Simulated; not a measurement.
# H4N4Ca8, a composed functional: a self-consistent calculation at fixed positions

Program: an electronic-structure code (development build), plane waves with its own PAW datasets. The cell is a crystal's, with a point defect. It was generated, and needn't be a real material.

## Input

Lengths are in Å, energies in eV and positions fractional. Keys for the starting density, mixing and convergence are left out.

```yaml
crystal:
  lattice:
    - [0.039069, 4.993137, 4.949719]
    - [5.152298, -0.028013, 5.0168]
    - [5.059665, 4.967586, 0.06462]
  atoms:
    - { symbol: H, position: [0.001268, 0.998617, 0.002768] }
    - { symbol: H, position: [0.50307, 0.000265, 0.986996] }
    - { symbol: H, position: [0.009219, 0.994944, 0.491165] }
    - { symbol: H, position: [0.007121, 0.489867, 0.005675] }
    - { symbol: "N", position: [0.25581, 0.24859, 0.243878] }
    - { symbol: Ca, position: [0.248652, 0.75484, 0.749107] }
    - { symbol: Ca, position: [0.251713, 0.252715, 0.737023] }
    - { symbol: Ca, position: [0.744414, 0.254876, 0.753289] }
    - { symbol: Ca, position: [0.746793, 0.241334, 0.255815] }
    - { symbol: Ca, position: [0.760003, 0.739213, 0.749377] }
    - { symbol: Ca, position: [0.25913, 0.749463, 0.23971] }
    - { symbol: Ca, position: [0.739575, 0.752596, 0.253621] }
    - { symbol: "N", position: [0.500946, 0.49743, 0.502784] }
    - { symbol: Ca, position: [0.995572, 0.508171, 0.490111] }
    - { symbol: "N", position: [0.489575, 0.493365, 0.006414] }
    - { symbol: "N", position: [0.503235, 0.000611, 0.5035] }
kpoints:
  mp_grid: { grid: [3, 3, 3], shift: [0.0, 0.5, 0.5] }
magnetization:
  spin_polarized: false
scf:
  occupations: { method: fermi_dirac }
  lower_state_search: "off"
hamiltonian:
  pseudopotentials: { kind: paw }
  xc: { exchange: r2scan, correlation: pbe }
basis:
  ecutwfc: 500
```

## Result

- Free energy: -16173.5180 eV per cell, -1010.8449 eV per atom (its zero depends on the PAW datasets)
- Energy extrapolated to zero smearing: -16173.3938 eV per cell
- Valence electrons: 104
- k-points at the start of the run: 14
- Spin: not polarised

Electrons near each atom are the smooth valence density's integral over a sphere (radii in Å: H 0.66, N 1.02, Ca 1.40). The spheres may overlap, only waves up to 11 Å⁻¹ are summed, and the values aren't ionic charges.

| Atom | Electrons |
|---|---|
| H 1 | 0.64 |
| H 2 | 0.63 |
| H 3 | 0.62 |
| H 4 | 0.61 |
| N 5 | 4.25 |
| Ca 6 | 8.49 |
| Ca 7 | 8.60 |
| Ca 8 | 8.60 |
| Ca 9 | 8.50 |
| Ca 10 | 8.62 |
| Ca 11 | 8.60 |
| Ca 12 | 8.62 |
| N 13 | 4.71 |
| Ca 14 | 9.10 |
| N 15 | 4.59 |
| N 16 | 4.63 |

Long-wave Fourier components of the smooth valence density, as the integral over the cell of the density times exp(-iG·r), in electrons:

| h k l | d, Å | Re | Im |
|---|---|---|---|
| 0 1 0 | 5.856 | -11.4 | 3.69 |
| 1 1 1 | 5.813 | 12.0 | -3.24 |
| 1 0 0 | 5.753 | -5.32 | 3.52 |
| 0 0 1 | 5.715 | -11.6 | 3.03 |
| 0 1 1 | 5.085 | 6.45 | -0.38 |
| 1 0 1 | 4.994 | 0.18 | -0.17 |
| 1 1 0 | 4.950 | 0.03 | 0.72 |
| 1 2 1 | 3.594 | -4.90 | -0.79 |
| 1 -1 0 | 3.582 | -5.26 | -0.90 |
| 1 1 2 | 3.544 | -4.92 | 0.61 |
| 0 1 -1 | 3.516 | -0.34 | 0.59 |
| 2 1 1 | 3.515 | 0.29 | -0.53 |
| 1 0 -1 | 3.501 | -5.01 | -1.41 |
| 0 2 1 | 3.085 | -8.30 | -1.82 |

This state isn't known to be the ground state.
